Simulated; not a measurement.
# Hf8O16, a composed functional: a self-consistent calculation at fixed positions

Program: an electronic-structure code (development build), plane waves with its own PAW datasets. The cell is disordered. It was generated, and needn't be a real material.

## Input

Lengths are in Å, energies in eV and positions fractional. Keys for the starting density, mixing and convergence are left out.

```yaml
crystal:
  lattice:
    - [6.379405, -1.319325, -0.375972]
    - [0.335782, 6.980436, 0.750554]
    - [1.468443, -0.431546, 6.490458]
  atoms:
    - { symbol: Hf, position: [0.94819, 0.718216, 0.759372] }
    - { symbol: Hf, position: [0.689333, 0.971215, 0.023347] }
    - { symbol: Hf, position: [0.093242, 0.875049, 0.1637] }
    - { symbol: Hf, position: [0.511005, 0.781607, 0.67174] }
    - { symbol: Hf, position: [0.775132, 0.53835, 0.399093] }
    - { symbol: Hf, position: [0.491027, 0.146604, 0.407791] }
    - { symbol: Hf, position: [0.612751, 0.350043, 0.831334] }
    - { symbol: Hf, position: [0.207374, 0.497637, 0.998362] }
    - { symbol: O, position: [0.199346, 0.273201, 0.710661] }
    - { symbol: O, position: [0.988746, 0.387594, 0.756082] }
    - { symbol: O, position: [0.847052, 0.11256, 0.650571] }
    - { symbol: O, position: [0.153604, 0.057325, 0.846671] }
    - { symbol: O, position: [0.311426, 0.415384, 0.435822] }
    - { symbol: O, position: [0.237255, 0.623682, 0.513718] }
    - { symbol: O, position: [0.443637, 0.612157, 0.284912] }
    - { symbol: O, position: [0.157711, 0.013419, 0.602327] }
    - { symbol: O, position: [0.366858, 0.823251, 0.342485] }
    - { symbol: O, position: [0.838638, 0.487548, 0.047595] }
    - { symbol: O, position: [0.656284, 0.632028, 0.096155] }
    - { symbol: O, position: [0.045543, 0.384281, 0.498703] }
    - { symbol: O, position: [0.463827, 0.40283, 0.175177] }
    - { symbol: O, position: [0.947451, 0.954574, 0.494315] }
    - { symbol: O, position: [0.759149, 0.955633, 0.357856] }
    - { symbol: O, position: [0.404384, 0.036175, 0.864895] }
kpoints:
  mp_grid: { grid: [3, 3, 3], shift: [0.0, 0.5, 0.0] }
magnetization:
  spin_polarized: false
scf:
  occupations: { method: fermi_dirac }
  lower_state_search: "off"
hamiltonian:
  pseudopotentials: { kind: paw }
  xc: { exchange: { b88: 0.17, slater: 0.83 }, correlation: pbe }
basis:
  ecutwfc: 420
```

## Result

- Free energy: -132412.2531 eV per cell, -5517.1772 eV per atom (its zero depends on the PAW datasets)
- Energy extrapolated to zero smearing: -132411.9660 eV per cell
- Valence electrons: 304
- k-points at the start of the run: 14
- Spin: not polarised

Electrons near each atom are the smooth valence density's integral over a sphere (radii in Å: Hf 1.40, O 0.95). The spheres may overlap, only waves up to 11 Å⁻¹ are summed, and the values aren't ionic charges.

| Atom | Electrons |
|---|---|
| Hf 1 | 24.01 |
| Hf 2 | 23.92 |
| Hf 3 | 23.84 |
| Hf 4 | 23.89 |
| Hf 5 | 23.94 |
| Hf 6 | 23.86 |
| Hf 7 | 23.89 |
| Hf 8 | 23.84 |
| O 9 | 5.43 |
| O 10 | 5.51 |
| O 11 | 5.38 |
| O 12 | 5.48 |
| O 13 | 5.51 |
| O 14 | 5.50 |
| O 15 | 5.56 |
| O 16 | 5.54 |
| O 17 | 5.53 |
| O 18 | 5.58 |
| O 19 | 5.56 |
| O 20 | 5.43 |
| O 21 | 5.59 |
| O 22 | 5.53 |
| O 23 | 5.56 |
| O 24 | 5.53 |

Long-wave Fourier components of the smooth valence density, as its integral over the cell times exp(-iG·r), in electrons:

| h k l | d, Å | Re | Im |
|---|---|---|---|
| 0 1 0 | 6.916 | -8.82 | 27.8 |
| 0 0 1 | 6.548 | 2.84 | 16.2 |
| 1 0 0 | 6.332 | -14.7 | 16.8 |
| 1 -1 0 | 5.129 | -5.06 | -25.9 |
| 1 0 1 | 5.035 | 6.65 | 3.23 |
| 0 1 1 | 4.957 | 0.71 | -2.59 |
| 0 1 -1 | 4.575 | -4.99 | 10.7 |
| 1 1 0 | 4.316 | -11.1 | 29.3 |
| 1 -1 1 | 4.224 | -10.3 | 10.6 |
| 1 0 -1 | 4.185 | 17.3 | -8.86 |
| 1 1 1 | 3.933 | 20.7 | 23.4 |
| 1 -1 -1 | 3.874 | 11.0 | 17.6 |
| 0 2 0 | 3.458 | 31.0 | 20.9 |
| 1 1 -1 | 3.345 | 2.03 | 45.2 |

This state isn't known to be the ground state.
